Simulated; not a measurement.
# ScSb, PBE: a self-consistent calculation at fixed positions

Program: an electronic-structure code (development build), plane waves with its own PAW datasets. The cell is a known structure type with other elements put in, then strained and with its atoms displaced. It was generated, and needn't be a real material.

## Input

Lengths are in Å, energies in eV and positions fractional. Keys for the starting density, mixing and convergence are left out.

```yaml
crystal:
  lattice:
    - [-0.005529, 2.955706, 2.949113]
    - [3.006368, -0.035285, 2.97887]
    - [3.025824, 3.004919, -0.054741]
  atoms:
    - { symbol: Sc, position: [0.580241, 0.426394, 0.547183] }
    - { symbol: Sb, position: [0.964778, 0.046274, 0.989394] }
kpoints:
  mp_grid: { grid: [5, 5, 5], shift: [0.5, 0.0, 0.5] }
magnetization:
  spin_polarized: false
scf:
  occupations: { method: fermi_dirac }
  lower_state_search: "off"
hamiltonian:
  pseudopotentials: { kind: paw }
  xc: pbe
basis:
  ecutwfc: 420
```

## Result

- Free energy: -8621.3849 eV per cell, -4310.6925 eV per atom (its zero depends on the PAW datasets)
- Energy extrapolated to zero smearing: -8621.3817 eV per cell
- Valence electrons: 26
- k-points at the start of the run: 63
- Spin: not polarised

Electrons near each atom are the smooth valence density's integral over a sphere (radii in Å: Sc 1.40, Sb 1.40). The spheres may overlap, only waves up to 11 Å⁻¹ are summed, and the values aren't ionic charges.

| Atom | Electrons |
|---|---|
| Sc 1 | 9.54 |
| Sb 2 | 13.36 |

Long-wave Fourier components of the smooth valence density, as the integral over the cell of the density times exp(-iG·r), in electrons:

| h k l | d, Å | Re | Im |
|---|---|---|---|
| 0 0 1 | 3.515 | 3.30 | 2.77 |
| 0 1 0 | 3.485 | 3.31 | -6.08 |
| 1 0 0 | 3.438 | 3.59 | 5.61 |
| 1 1 1 | 3.430 | 3.35 | 2.30 |
| 0 1 1 | 3.019 | 15.0 | -0.94 |
| 1 0 1 | 2.997 | 12.8 | -1.94 |
| 1 1 0 | 2.990 | 15.1 | -0.88 |
| 0 1 -1 | 2.147 | 9.15 | 0.87 |
| 1 0 -1 | 2.133 | 10.6 | 0.04 |
| 1 1 2 | 2.132 | 9.79 | -2.21 |
| 1 -1 0 | 2.122 | 7.96 | -0.59 |
| 1 2 1 | 2.116 | 10.4 | -1.25 |
| 2 1 1 | 2.088 | 8.84 | -1.90 |
| 0 1 2 | 1.829 | 1.52 | -0.26 |

This state isn't known to be the ground state.
